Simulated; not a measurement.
# C2OH4, r2SCAN: a self-consistent calculation at fixed positions

Program: an electronic-structure code (development build), plane waves with its own PAW datasets. The system is an isolated atom, molecule or cluster in a periodic box.

## Input

Lengths are in Å, energies in eV and positions fractional. Keys for the starting density, mixing and convergence are left out.

```yaml
crystal:
  lattice:
    - [11.561726, 0.0, 0.0]
    - [0.0, 10.336739, 0.0]
    - [0.0, 0.0, 11.154191]
  atoms:
    - { symbol: C, position: [0.581487836, 0.537128063, 0.456481452] }
    - { symbol: C, position: [0.515722597, 0.4819162, 0.53970005] }
    - { symbol: O, position: [0.428749275, 0.39630079, 0.498175376] }
    - { symbol: H, position: [0.576900118, 0.525939146, 0.367257287] }
    - { symbol: H, position: [0.645688031, 0.60369921, 0.50338995] }
    - { symbol: H, position: [0.518864941, 0.502870672, 0.632742713] }
    - { symbol: H, position: [0.354311969, 0.420171031, 0.534186038] }
kpoints:
  mp_grid: { grid: [1, 1, 1], shift: [0.0, 0.0, 0.0] }
magnetization:
  spin_polarized: false
scf:
  occupations: { method: fermi_dirac }
  lower_state_search: "off"
hamiltonian:
  pseudopotentials: { kind: paw }
  xc: r2scan
basis:
  ecutwfc: 500
```

## Result

- Free energy: -1134.2535 eV per cell, -162.0362 eV per atom (its zero depends on the PAW datasets)
- Energy extrapolated to zero smearing: -1134.2535 eV per cell
- Valence electrons: 18
- k-points at the start of the run: 1
- Spin: not polarised

Electrons near each atom are the smooth valence density's integral over a sphere (radii in Å: C 1.06, O 0.95, H 0.66). The spheres may overlap, only waves up to 11 Å⁻¹ are summed, and the values aren't ionic charges.

| Atom | Electrons |
|---|---|
| C 1 | 4.65 |
| C 2 | 4.77 |
| O 3 | 5.96 |
| H 4 | 0.98 |
| H 5 | 0.81 |
| H 6 | 0.91 |
| H 7 | 1.02 |

Long-wave Fourier components of the smooth valence density, as its integral over the cell times exp(-iG·r), in electrons:

| h k l | d, Å | Re | Im |
|---|---|---|---|
| 1 0 0 | 11.562 | -15.5 | 0.35 |
| 0 0 1 | 11.154 | -16.5 | -0.06 |
| 0 1 0 | 10.337 | -15.6 | -2.88 |
| 1 0 1 | 8.027 | 14.9 | -0.18 |
| 1 0 -1 | 8.027 | 13.6 | 0.02 |
| 1 1 0 | 7.706 | 10.8 | 1.94 |
| 1 -1 0 | 7.706 | 16.2 | -3.36 |
| 0 1 1 | 7.582 | 14.7 | 2.89 |
| 0 1 -1 | 7.582 | 13.8 | 2.84 |
| 1 1 1 | 6.340 | -10.7 | -1.93 |
| 1 1 -1 | 6.340 | -8.72 | -2.45 |
| 1 -1 1 | 6.340 | -15.2 | 3.07 |
| 1 -1 -1 | 6.340 | -14.6 | 3.09 |
| 2 0 0 | 5.781 | 9.65 | -0.22 |

This state isn't known to be the ground state.
